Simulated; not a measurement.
# CoI2, a composed functional: a self-consistent calculation at fixed positions

Program: an electronic-structure code (development build), plane waves with its own PAW datasets. The cell matches entry 9009100 of the Crystallography Open Database, at 1.004 times its volume per atom.

## Input

Lengths are in Å, energies in eV and positions fractional. Keys for the starting density, mixing and convergence are left out.

```yaml
crystal:
  lattice:
    - [1.982437, 3.433682, 0.0]
    - [-1.982437, 3.433682, 0.0]
    - [0.0, 0.0, 6.658186]
  atoms:
    - { symbol: Co, position: [0.0, 0.0, 0.0], spin: 3.0 }
    - { symbol: I, position: [0.33333, 0.33334, 0.25], spin: 0.0 }
    - { symbol: I, position: [0.66667, 0.66666, 0.75], spin: 0.0 }
kpoints:
  mp_grid: { grid: [5, 5, 3], shift: [0, 0, 0] }
magnetization:
  spin_polarized: true
scf:
  occupations: { method: fermi_dirac, width: 0.0369 }
hamiltonian:
  pseudopotentials: { kind: paw }
  xc: { exchange: pbe, correlation: pbe, exx: { coeff: 0.202 } }
basis:
  ecutwfc: 420
```

## Result

- Free energy: -20156.9272 eV per cell, -6718.9757 eV per atom (its zero depends on the PAW datasets)
- Energy extrapolated to zero smearing: -20156.9253 eV per cell
- Valence electrons: 51
- k-points at the start of the run: 12
- Spin: collinear
- Total spin moment of the cell: about 3.0 μB

Electrons near each atom are the smooth valence density's integral over a sphere (radii in Å: Co 1.39, I 1.40). The spheres may overlap, only waves up to 11 Å⁻¹ are summed, and the values aren't ionic charges. The spin moments are the program's own, from other spheres that don't overlap.

| Atom | Electrons | Spin moment, μB |
|---|---|---|
| Co 1 | 15.94 | 2.54 |
| I 2 | 15.10 | 0.17 |
| I 3 | 15.10 | 0.17 |

Long-wave Fourier components of the smooth valence density, as its integral over the cell times exp(-iG·r), in electrons:

| h k l | d, Å | Re | Im |
|---|---|---|---|
| 0 0 1 | 6.658 | 15.7 | 0.00 |
| 0 1 0 | 3.434 | 1.98 | 0.00 |
| 1 0 0 | 3.434 | 1.98 | 0.00 |
| 1 1 0 | 3.434 | 1.98 | 0.00 |
| 0 0 2 | 3.329 | -8.91 | 0.00 |
| 0 1 1 | 3.052 | -5.24 | 0.00 |
| 0 1 -1 | 3.052 | 30.3 | 0.00 |
| 1 0 1 | 3.052 | -5.24 | 0.00 |
| 1 0 -1 | 3.052 | 30.3 | 0.00 |
| 1 1 1 | 3.052 | 30.3 | 0.00 |
| 1 1 -1 | 3.052 | -5.24 | 0.00 |
| 0 1 2 | 2.390 | 18.9 | 0.00 |
| 0 1 -2 | 2.390 | 19.0 | 0.00 |
| 1 0 2 | 2.390 | 18.9 | 0.00 |

This state isn't known to be the ground state.
